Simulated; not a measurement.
# ZnBr2, a composed functional with spin-orbit coupling: a self-consistent calculation at fixed positions

Program: an electronic-structure code (development build), plane waves with its own PAW datasets. The cell matches entry 9009135 of the Crystallography Open Database, at 1.023 times its volume per atom.

## Input

Lengths are in Å, energies in eV and positions fractional. Keys for the starting density, mixing and convergence are left out.

```yaml
crystal:
  lattice:
    - [3.950182, 0.0, 0.0]
    - [-1.975091, 3.420958, 0.0]
    - [0.0, -2.280636, 6.2914]
  atoms:
    - { symbol: Zn, position: [0.0, 0.0, 0.0] }
    - { symbol: Br, position: [0.25, 0.5, 0.75] }
    - { symbol: Br, position: [0.75, 0.5, 0.25] }
kpoints:
  mp_grid: { grid: [3, 3, 2], shift: [0, 0, 0] }
magnetization:
  noncollinear: true
  spin_orbit: true
scf:
  occupations: { method: fermi_dirac }
hamiltonian:
  pseudopotentials: { kind: paw_fr }
  xc:
    exchange: pbe
    correlation: pbe
    exx: { coeff: 0.381, omega: 0.288 }
basis:
  ecutwfc: 420
```

## Result

The hybrid ran on the mesh above. Its free energy and density were then corrected to a 5×6×3 mesh, by adding the change that a PBE run showed between the two meshes.

- Free energy: -8890.1532 eV per cell, -2963.3844 eV per atom (its zero depends on the PAW datasets)
- Valence electrons: 26
- k-points at the start of the run: 8
- Spin: spinor wavefunctions, with every site's spin moment under 0.01 μB

Electrons near each atom are the smooth valence density's integral over a sphere (radii in Å: Zn 1.40, Br 1.40). The spheres may overlap, only waves up to 11 Å⁻¹ are summed, and the values aren't ionic charges.

| Atom | Electrons |
|---|---|
| Zn 1 | 10.70 |
| Br 2 | 6.04 |
| Br 3 | 6.04 |

Long-wave Fourier components of the smooth valence density, as its integral over the cell times exp(-iG·r), in electrons:

| h k l | d, Å | Re | Im |
|---|---|---|---|
| 0 0 1 | 6.291 | 10.7 | 0.00 |
| 0 1 -1 | 3.366 | 8.79 | 0.00 |
| 1 0 0 | 3.366 | 8.79 | 0.00 |
| 1 -1 0 | 3.366 | 8.79 | 0.00 |
| 0 1 0 | 3.216 | 2.19 | 0.00 |
| 1 0 -1 | 3.216 | 2.19 | 0.00 |
| 1 -1 1 | 3.216 | 2.19 | 0.00 |
| 0 0 2 | 3.146 | 2.39 | 0.00 |
| 1 0 1 | 2.770 | 12.8 | 0.00 |
| 1 -1 -1 | 2.770 | 12.8 | 0.00 |
| 0 1 -2 | 2.770 | 12.8 | 0.00 |
| 0 1 1 | 2.535 | 7.53 | 0.00 |
| 1 0 -2 | 2.535 | 7.53 | 0.00 |
| 1 -1 2 | 2.535 | 7.53 | 0.00 |

This state isn't known to be the ground state.
